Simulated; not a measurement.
# DyNi2Si2, PBE0: a self-consistent calculation at fixed positions

Program: an electronic-structure code (development build), plane waves with its own PAW datasets. The cell is a known structure type with other elements put in, at an estimated volume. It was generated, and needn't be a real material.

## Input

Lengths are in Å, energies in eV and positions fractional. Keys for the starting density, mixing and convergence are left out.

```yaml
crystal:
  lattice:
    - [0.0, 4.069293, 0.0]
    - [4.069293, 0.0, 0.0]
    - [2.034646, 2.034646, -4.629793]
  atoms:
    - { symbol: Dy, position: [0.0, 0.0, 0.0], spin: 5.0 }
    - { symbol: Ni, position: [0.75, 0.25, 0.5], spin: 2.0 }
    - { symbol: Ni, position: [0.25, 0.75, 0.5], spin: 2.0 }
    - { symbol: Si, position: [0.354, 0.354, 0.292] }
    - { symbol: Si, position: [0.646, 0.646, 0.708] }
kpoints:
  mp_grid: { grid: [3, 3, 2], shift: [0, 0, 0] }
magnetization:
  spin_polarized: true
scf:
  occupations: { method: fermi_dirac }
hamiltonian:
  pseudopotentials: { kind: paw }
  xc: pbe0
basis:
  ecutwfc: 420
```

## Result

The hybrid ran on the mesh above. Its free energy and density were then corrected to a 5×5×4 mesh, by adding the change that a PBE run showed between the two meshes.

- Free energy: -23557.2089 eV per cell, -4711.4418 eV per atom (its zero depends on the PAW datasets)
- Valence electrons: 64
- Spin: collinear
- Total spin moment of the cell: about 6.1 μB

Electrons near each atom are the smooth valence density's integral over a sphere (radii in Å: Dy 1.40, Ni 1.38, Si 1.40). The spheres may overlap, only waves up to 11 Å⁻¹ are summed, and the values aren't ionic charges. The spin moments are the program's own, from other spheres that don't overlap.

| Atom | Electrons | Spin moment, μB |
|---|---|---|
| Dy 1 | 17.66 | 5.17 |
| Ni 2 | 18.12 | 0.58 |
| Ni 3 | 18.17 | 0.25 |
| Si 4 | 3.73 | 0.02 |
| Si 5 | 3.73 | 0.02 |

Long-wave Fourier components of the smooth valence density, as its integral over the cell times exp(-iG·r), in electrons:

| h k l | d, Å | Re | Im |
|---|---|---|---|
| 0 0 1 | 4.630 | -17.1 | 0.00 |
| 0 1 0 | 3.725 | 12.2 | 0.03 |
| 0 1 1 | 3.725 | 12.2 | -0.04 |
| 1 0 1 | 3.725 | 12.2 | 0.04 |
| 1 0 0 | 3.725 | 12.2 | -0.03 |
| 1 1 1 | 2.877 | -12.9 | 0.00 |
| 1 -1 0 | 2.877 | -12.9 | 0.00 |
| 0 1 -1 | 2.459 | 11.5 | -0.04 |
| 1 0 -1 | 2.459 | 11.5 | 0.04 |
| 0 1 2 | 2.459 | 11.5 | 0.05 |
| 1 0 2 | 2.459 | 11.5 | -0.05 |
| 1 1 0 | 2.444 | 34.6 | 0.00 |
| 1 1 2 | 2.444 | 34.6 | 0.00 |
| 1 -1 1 | 2.444 | 34.6 | 0.00 |

This state isn't known to be the ground state. A hybrid can settle in a wrong state on a partly filled d or f shell, so these values are doubtful.
